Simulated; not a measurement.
# Ca2Mg2O12C4, PBE: a self-consistent calculation at fixed positions

Program: an electronic-structure code (development build), plane waves with its own PAW datasets. The cell is a crystal's, with a point defect. It was generated, and needn't be a real material. It carries a charge of -2 e.

## Input

Lengths are in Å, energies in eV and positions fractional. Keys for the starting density, mixing and convergence are left out.

```yaml
crystal:
  lattice:
    - [4.816675, 2.813364, -5.475247]
    - [-2.412022, 4.175266, -0.026337]
    - [2.423154, 1.364074, 5.466525]
  atoms:
    - { symbol: Ca, position: [0.008741, 0.013027, 0.012832] }
    - { symbol: Ca, position: [0.490951, 0.495689, 0.499244] }
    - { symbol: Mg, position: [0.983476, 0.508438, 0.488078] }
    - { symbol: Mg, position: [0.494237, 0.982678, 0.987454] }
    - { symbol: O, position: [0.24647, 0.498372, 0.980324] }
    - { symbol: C, position: [0.759093, 0.985142, 0.496616] }
    - { symbol: C, position: [0.246788, 0.000919, 0.524949] }
    - { symbol: C, position: [0.739761, 0.499397, 0.024105] }
    - { symbol: O, position: [0.374605, 0.334901, 0.120172] }
    - { symbol: O, position: [0.887837, 0.828598, 0.632184] }
    - { symbol: O, position: [0.267944, 0.761012, 0.008333] }
    - { symbol: O, position: [0.774287, 0.259298, 0.505939] }
    - { symbol: O, position: [0.099739, 0.389305, 0.845269] }
    - { symbol: O, position: [0.621072, 0.90337, 0.352604] }
    - { symbol: O, position: [0.114691, 0.149916, 0.372847] }
    - { symbol: O, position: [0.623905, 0.667193, 0.87106] }
    - { symbol: O, position: [0.218886, 0.747282, 0.492147] }
    - { symbol: O, position: [0.73238, 0.216972, 0.007036] }
    - { symbol: C, position: [0.386976, 0.121684, 0.669454] }
    - { symbol: O, position: [0.889689, 0.602432, 0.167384] }
kpoints:
  mp_grid: { grid: [3, 4, 3], shift: [0.0, 0.5, 0.5] }
magnetization:
  spin_polarized: false
scf:
  occupations: { method: fermi_dirac, width: 0.0376 }
  lower_state_search: "off"
hamiltonian:
  pseudopotentials: { kind: paw }
  xc: pbe
total_charge: -2
basis:
  ecutwfc: 420
```

## Result

- Free energy: -15273.9611 eV per cell, -763.6981 eV per atom (its zero depends on the PAW datasets)
- Energy extrapolated to zero smearing: -15273.9521 eV per cell
- Valence electrons: 130
- k-points at the start of the run: 18
- Spin: not polarised

Electrons near each atom are the smooth valence density's integral over a sphere (radii in Å: Ca 1.40, Mg 1.40, O 0.95, C 1.06). The spheres may overlap, only waves up to 11 Å⁻¹ are summed, and the values aren't ionic charges.

| Atom | Electrons |
|---|---|
| Ca 1 | 8.67 |
| Ca 2 | 8.66 |
| Mg 3 | 9.66 |
| Mg 4 | 9.63 |
| O 5 | 6.53 |
| C 6 | 5.89 |
| C 7 | 5.72 |
| C 8 | 5.30 |
| O 9 | 5.86 |
| O 10 | 5.96 |
| O 11 | 6.04 |
| O 12 | 5.96 |
| O 13 | 5.97 |
| O 14 | 6.07 |
| O 15 | 5.94 |
| O 16 | 5.90 |
| O 17 | 6.08 |
| O 18 | 5.89 |
| C 19 | 4.37 |
| O 20 | 5.96 |

Long-wave Fourier components of the smooth valence density, as the integral over the cell of the density times exp(-iG·r), in electrons:

| h k l | d, Å | Re | Im |
|---|---|---|---|
| 1 0 0 | 7.454 | 3.30 | -0.95 |
| 0 0 1 | 5.849 | 2.71 | -1.66 |
| 1 0 -1 | 5.469 | -9.05 | -2.90 |
| 0 1 0 | 4.822 | -2.08 | 1.48 |
| 1 1 0 | 4.057 | -4.76 | 1.01 |
| 1 0 1 | 4.048 | -6.80 | -5.34 |
| 1 -1 0 | 4.040 | -5.80 | 3.02 |
| 0 1 -1 | 3.735 | 5.96 | -0.80 |
| 2 0 0 | 3.727 | 2.09 | -0.25 |
| 0 1 1 | 3.706 | 1.13 | -1.99 |
| 2 0 -1 | 3.685 | -3.14 | -1.57 |
| 1 1 -1 | 3.636 | -1.31 | 0.34 |
| 1 -1 -1 | 3.598 | 1.09 | 3.73 |
| 1 -1 1 | 3.105 | -2.41 | 4.47 |

This state isn't known to be the ground state.
